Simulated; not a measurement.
# LuZn, PBEsol: a self-consistent calculation at fixed positions

Program: an electronic-structure code (development build), plane waves with its own PAW datasets. The cell is strained, with displaced atoms. It was generated, and needn't be a real material.

## Input

Lengths are in Å, energies in eV and positions fractional. Keys for the starting density, mixing and convergence are left out.

```yaml
crystal:
  lattice:
    - [3.441233, 0.036405, -0.009204]
    - [0.036405, 3.404527, -0.004426]
    - [-0.009204, -0.004426, 3.442805]
  atoms:
    - { symbol: Lu, position: [0.998274, 0.0031, 0.999873] }
    - { symbol: Zn, position: [0.499097, 0.508049, 0.49336] }
kpoints:
  mp_grid: { grid: [5, 5, 5], shift: [0.0, 0.5, 0.0] }
magnetization:
  spin_polarized: false
scf:
  occupations: { method: fermi_dirac }
  lower_state_search: "off"
hamiltonian:
  pseudopotentials: { kind: paw }
  xc: pbesol
basis:
  ecutwfc: 420
```

## Result

- Free energy: -17893.0791 eV per cell, -8946.5396 eV per atom (its zero depends on the PAW datasets)
- Energy extrapolated to zero smearing: -17893.0517 eV per cell
- Valence electrons: 37
- k-points at the start of the run: 63
- Spin: not polarised

Electrons near each atom are the smooth valence density's integral over a sphere (radii in Å: Lu 1.40, Zn 1.40). The spheres may overlap, only waves up to 11 Å⁻¹ are summed, and the values aren't ionic charges.

| Atom | Electrons |
|---|---|
| Lu 1 | 22.88 |
| Zn 2 | 11.37 |

Long-wave Fourier components of the smooth valence density, as its integral over the cell times exp(-iG·r), in electrons:

| h k l | d, Å | Re | Im |
|---|---|---|---|
| 0 0 1 | 3.443 | 9.38 | -0.37 |
| 1 0 0 | 3.441 | 9.38 | 0.15 |
| 0 1 0 | 3.404 | 9.33 | 0.10 |
| 1 1 0 | 2.446 | 22.3 | -0.46 |
| 1 0 -1 | 2.440 | 22.3 | -0.12 |
| 1 0 1 | 2.427 | 22.2 | 0.52 |
| 0 1 -1 | 2.424 | 22.2 | -0.98 |
| 0 1 1 | 2.417 | 22.1 | -0.34 |
| 1 -1 0 | 2.394 | 22.0 | 0.86 |
| 1 1 -1 | 1.999 | 6.35 | 0.42 |
| 1 1 1 | 1.989 | 6.29 | -0.08 |
| 1 -1 -1 | 1.968 | 6.20 | 0.28 |
| 1 -1 1 | 1.964 | 6.21 | -0.22 |
| 0 0 2 | 1.721 | 16.1 | 0.48 |

This state isn't known to be the ground state.
